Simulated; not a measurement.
# O4Rb, r2SCAN: a self-consistent calculation at fixed positions

Program: an electronic-structure code (development build), plane waves with its own PAW datasets. The system is an isolated atom, molecule or cluster in a periodic box.

## Input

Lengths are in Å, energies in eV and positions fractional. Keys for the starting density, mixing and convergence are left out.

```yaml
crystal:
  lattice:
    - [13.272337, 0.0, 0.0]
    - [0.0, 11.292312, 0.0]
    - [0.0, 0.0, 11.917047]
  atoms:
    - { symbol: O, position: [0.279359681, 0.534797749, 0.558043729], spin: 0.2 }
    - { symbol: O, position: [0.460623497, 0.665469111, 0.305430291], spin: 0.2 }
    - { symbol: O, position: [0.535098384, 0.334530889, 0.694569709], spin: 0.2 }
    - { symbol: O, position: [0.720640319, 0.481081998, 0.450463353], spin: 0.2 }
    - { symbol: Rb, position: [0.504949901, 0.505443978, 0.501344773], spin: 0.2 }
kpoints:
  mp_grid: { grid: [1, 1, 1], shift: [0.0, 0.0, 0.0] }
magnetization:
  spin_polarized: true
scf:
  occupations: { method: fermi_dirac }
hamiltonian:
  pseudopotentials: { kind: paw }
  xc: r2scan
basis:
  ecutwfc: 500
```

## Result

- Free energy: -5534.4979 eV per cell, -1106.8996 eV per atom (its zero depends on the PAW datasets)
- Energy extrapolated to zero smearing: -5534.3980 eV per cell
- Valence electrons: 33
- k-points at the start of the run: 1
- Spin: collinear
- Total spin moment of the cell: about 7.0 μB

Electrons near each atom are the smooth valence density's integral over a sphere (radii in Å: O 0.95, Rb 1.40). The spheres may overlap, only waves up to 11 Å⁻¹ are summed, and the values aren't ionic charges. The spin moments are the program's own, from other spheres that don't overlap.

| Atom | Electrons | Spin moment, μB |
|---|---|---|
| O 1 | 5.12 | 1.73 |
| O 2 | 5.13 | 1.69 |
| O 3 | 5.13 | 1.70 |
| O 4 | 5.13 | 1.68 |
| Rb 5 | 7.45 | -0.01 |

Long-wave Fourier components of the smooth valence density, as its integral over the cell times exp(-iG·r), in electrons:

| h k l | d, Å | Re | Im |
|---|---|---|---|
| 1 0 0 | 13.272 | -22.0 | 0.11 |
| 0 0 1 | 11.917 | -23.4 | 0.36 |
| 0 1 0 | 11.292 | -25.8 | 0.86 |
| 1 0 1 | 8.867 | 14.8 | -0.46 |
| 1 0 -1 | 8.867 | 12.3 | -0.16 |
| 1 1 0 | 8.601 | 19.8 | -0.61 |
| 1 -1 0 | 8.601 | 11.2 | 0.06 |
| 0 1 1 | 8.197 | 29.4 | -1.10 |
| 0 1 -1 | 8.197 | 11.6 | -0.47 |
| 1 1 1 | 6.974 | -25.2 | 0.97 |
| 1 1 -1 | 6.974 | -2.33 | 0.51 |
| 1 -1 1 | 6.974 | -2.07 | 0.09 |
| 1 -1 -1 | 6.974 | -15.2 | 0.06 |
| 2 0 0 | 6.636 | 6.77 | -0.17 |

This state isn't known to be the ground state.
